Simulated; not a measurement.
# Rb2As2O8, r2SCAN: a self-consistent calculation at fixed positions

Program: an electronic-structure code (development build), plane waves with its own PAW datasets. The cell is a known structure type with other elements put in, at an estimated volume. It was generated, and needn't be a real material.

## Input

Lengths are in Å, energies in eV and positions fractional. Keys for the starting density, mixing and convergence are left out.

```yaml
crystal:
  lattice:
    - [-3.698874, 3.698874, 3.314561]
    - [3.698874, -3.698874, 3.314561]
    - [3.698874, 3.698874, -3.314561]
  atoms:
    - { symbol: Rb, position: [0.875, 0.125, 0.75] }
    - { symbol: Rb, position: [0.125, 0.875, 0.25] }
    - { symbol: As, position: [0.625, 0.375, 0.25] }
    - { symbol: As, position: [0.375, 0.625, 0.75] }
    - { symbol: O, position: [0.6322, 0.1989, 0.4333] }
    - { symbol: O, position: [0.1989, 0.2656, 0.5667] }
    - { symbol: O, position: [0.2656, 0.1989, 0.0667] }
    - { symbol: O, position: [0.1989, 0.6322, 0.9333] }
    - { symbol: O, position: [0.3678, 0.8011, 0.5667] }
    - { symbol: O, position: [0.8011, 0.3678, 0.0667] }
    - { symbol: O, position: [0.7344, 0.8011, 0.9333] }
    - { symbol: O, position: [0.8011, 0.7344, 0.4333] }
kpoints:
  mp_grid: { grid: [4, 4, 4], shift: [0.0, 0.0, 0.0] }
magnetization:
  spin_polarized: false
scf:
  occupations: { method: fermi_dirac }
  lower_state_search: "off"
hamiltonian:
  pseudopotentials: { kind: paw }
  xc: r2scan
basis:
  ecutwfc: 500
```

## Result

- Free energy: -20818.2032 eV per cell, -1734.8503 eV per atom (its zero depends on the PAW datasets)
- Energy extrapolated to zero smearing: -20817.9808 eV per cell
- Valence electrons: 96
- k-points at the start of the run: 13
- Spin: not polarised

Electrons near each atom are the smooth valence density's integral over a sphere (radii in Å: Rb 1.40, As 1.40, O 0.95). The spheres may overlap, only waves up to 11 Å⁻¹ are summed, and the values aren't ionic charges.

| Atom | Electrons |
|---|---|
| Rb 1 | 7.67 |
| Rb 2 | 7.67 |
| As 3 | 15.56 |
| As 4 | 15.56 |
| O 5 | 5.56 |
| O 6 | 5.56 |
| O 7 | 5.56 |
| O 8 | 5.56 |
| O 9 | 5.56 |
| O 10 | 5.56 |
| O 11 | 5.56 |
| O 12 | 5.56 |

Long-wave Fourier components of the smooth valence density, as its integral over the cell times exp(-iG·r), in electrons:

| h k l | d, Å | Re | Im |
|---|---|---|---|
| 1 0 -1 | 4.937 | -9.64 | 0.00 |
| 0 1 0 | 4.937 | -9.64 | 0.00 |
| 0 1 -1 | 4.937 | 9.64 | 0.00 |
| 1 0 0 | 4.937 | -9.64 | 0.00 |
| 1 -1 -1 | 3.699 | 38.8 | 0.00 |
| 1 -1 1 | 3.699 | -38.8 | 0.00 |
| 2 -1 -1 | 2.960 | -18.4 | 0.00 |
| 0 1 1 | 2.960 | -18.4 | 0.00 |
| 0 1 -2 | 2.960 | 18.4 | 0.00 |
| 1 0 1 | 2.960 | 18.4 | 0.00 |
| 1 0 -2 | 2.960 | 18.4 | 0.00 |
| 1 -2 0 | 2.960 | 18.4 | 0.00 |
| 1 -2 1 | 2.960 | 18.4 | 0.00 |
| 2 -1 0 | 2.960 | 18.4 | 0.00 |

This state isn't known to be the ground state.
